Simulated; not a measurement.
# HfOHCl, PBE: a self-consistent calculation at fixed positions

Program: an electronic-structure code (development build), plane waves with its own PAW datasets. The system is an isolated atom, molecule or cluster in a periodic box.

## Input

Lengths are in Å, energies in eV and positions fractional. Keys for the starting density, mixing and convergence are left out.

```yaml
crystal:
  lattice:
    - [13.451, 0.0, 0.0]
    - [0.0, 13.451, 0.0]
    - [0.0, 0.0, 13.451]
  atoms:
    - { symbol: Hf, position: [0.5, 0.5, 0.5] }
    - { symbol: O, position: [0.5, 0.5, 0.667989562] }
    - { symbol: H, position: [0.5, 0.565422645, 0.698470567] }
    - { symbol: Cl, position: [0.5, 0.5, 0.287020838] }
kpoints:
  mp_grid: { grid: [1, 1, 1], shift: [0.0, 0.0, 0.0] }
magnetization:
  spin_polarized: false
scf:
  occupations: { method: fermi_dirac }
  lower_state_search: "off"
hamiltonian:
  pseudopotentials: { kind: paw }
  xc: pbe
basis:
  ecutwfc: 420
```

## Result

- Free energy: -17382.1139 eV per cell, -4345.5285 eV per atom (its zero depends on the PAW datasets)
- Energy extrapolated to zero smearing: -17382.0965 eV per cell
- Valence electrons: 40
- k-points at the start of the run: 1
- Spin: not polarised

Electrons near each atom are the smooth valence density's integral over a sphere (radii in Å: Hf 1.40, O 0.95, H 0.66, Cl 1.28). The spheres may overlap, only waves up to 11 Å⁻¹ are summed, and the values aren't ionic charges.

| Atom | Electrons |
|---|---|
| Hf 1 | 23.39 |
| O 2 | 5.72 |
| H 3 | 1.03 |
| Cl 4 | 6.08 |

Long-wave Fourier components of the smooth valence density, as its integral over the cell times exp(-iG·r), in electrons:

| h k l | d, Å | Re | Im |
|---|---|---|---|
| 0 0 1 | 13.451 | -29.8 | -0.67 |
| 0 1 0 | 13.451 | -38.9 | 0.30 |
| 1 0 0 | 13.451 | -38.9 | 0.00 |
| 0 1 1 | 9.511 | 28.8 | 0.45 |
| 0 1 -1 | 9.511 | 29.3 | -0.70 |
| 1 0 1 | 9.511 | 29.1 | 0.53 |
| 1 0 -1 | 9.511 | 29.1 | -0.53 |
| 1 1 0 | 9.511 | 37.9 | -0.29 |
| 1 -1 0 | 9.511 | 37.9 | 0.29 |
| 1 1 1 | 7.766 | -28.1 | -0.32 |
| 1 1 -1 | 7.766 | -28.6 | 0.56 |
| 1 -1 1 | 7.766 | -28.6 | -0.56 |
| 1 -1 -1 | 7.766 | -28.1 | 0.32 |
| 0 0 2 | 6.726 | 13.8 | -2.69 |

This state isn't known to be the ground state.
